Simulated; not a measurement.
# Li2O3Pr, r2SCAN +U: a self-consistent calculation at fixed positions

Program: an electronic-structure code (development build), plane waves with its own PAW datasets. The cell matches entry 1530982 of the Crystallography Open Database, at 0.989 times its volume per atom.

## Input

Lengths are in Å, energies in eV and positions fractional. Keys for the starting density, mixing and convergence are left out.

```yaml
crystal:
  lattice:
    - [0.0, 4.436749, 0.0]
    - [4.76938, -2.218374, 0.0]
    - [0.0, 0.0, -3.481647]
  atoms:
    - { symbol: Li, position: [0.6595, 0.319, 0.5] }
    - { symbol: Li, position: [0.3405, 0.681, 0.5] }
    - { symbol: O, position: [0.5, 0.0, 0.0] }
    - { symbol: O, position: [0.8569, 0.7138, 0.5] }
    - { symbol: O, position: [0.1431, 0.2862, 0.5] }
    - { symbol: Pr, position: [0.0, 0.0, 0.0], spin: 2.0 }
kpoints:
  mp_grid: { grid: [5, 4, 5], shift: [0.0, 0.5, 0.0] }
magnetization:
  spin_polarized: true
scf:
  occupations: { method: fermi_dirac }
hamiltonian:
  pseudopotentials: { kind: paw }
  xc: r2scan
  hubbard:
    projectors: all-electron-ortho-atomic
    sites:
      - { species: Pr, l: f, u_eff: 5.28 }
      - { species: O, l: p, u_eff: 0.0 }
    v: [{ species: [Pr, O], l: [f, p], v: 0.65, r_cut: 2.655 }]
basis:
  ecutwfc: 500
```

## Result

- Free energy: -9071.4826 eV per cell, -1511.9138 eV per atom (its zero depends on the PAW datasets)
- Energy extrapolated to zero smearing: -9071.4826 eV per cell
- Valence electrons: 37
- k-points at the start of the run: 30
- Spin: collinear
- Total spin moment of the cell: about 1.0 μB

Electrons near each atom are the smooth valence density's integral over a sphere (radii in Å: Li 1.40, O 0.95, Pr 1.40). The spheres may overlap, only waves up to 11 Å⁻¹ are summed, and the values aren't ionic charges. The spin moments are the program's own, from other spheres that don't overlap.

| Atom | Electrons | Spin moment, μB |
|---|---|---|
| Li 1 | 3.18 | 0.00 |
| Li 2 | 3.18 | 0.00 |
| O 3 | 5.72 | -0.06 |
| O 4 | 5.74 | -0.07 |
| O 5 | 5.74 | -0.07 |
| Pr 6 | 10.67 | 1.13 |

Long-wave Fourier components of the smooth valence density, as its integral over the cell times exp(-iG·r), in electrons:

| h k l | d, Å | Re | Im |
|---|---|---|---|
| 0 1 0 | 4.769 | 9.91 | 0.00 |
| 1 0 0 | 4.023 | 6.69 | 0.00 |
| 1 -1 0 | 4.023 | 6.69 | 0.00 |
| 0 0 1 | 3.482 | -2.46 | 0.00 |
| 0 1 1 | 2.812 | 12.9 | 0.00 |
| 0 1 -1 | 2.812 | 12.9 | 0.00 |
| 1 0 1 | 2.633 | -3.01 | 0.00 |
| 1 0 -1 | 2.633 | -3.01 | 0.00 |
| 1 -1 1 | 2.633 | -3.01 | 0.00 |
| 1 -1 -1 | 2.633 | -3.01 | 0.00 |
| 1 1 0 | 2.584 | -3.74 | 0.00 |
| 1 -2 0 | 2.584 | -3.74 | 0.00 |
| 0 2 0 | 2.385 | -1.47 | 0.00 |
| 2 -1 0 | 2.218 | 16.7 | 0.00 |

This state isn't known to be the ground state. An open f shell has many self-consistent states, and a run often ends in a higher one.
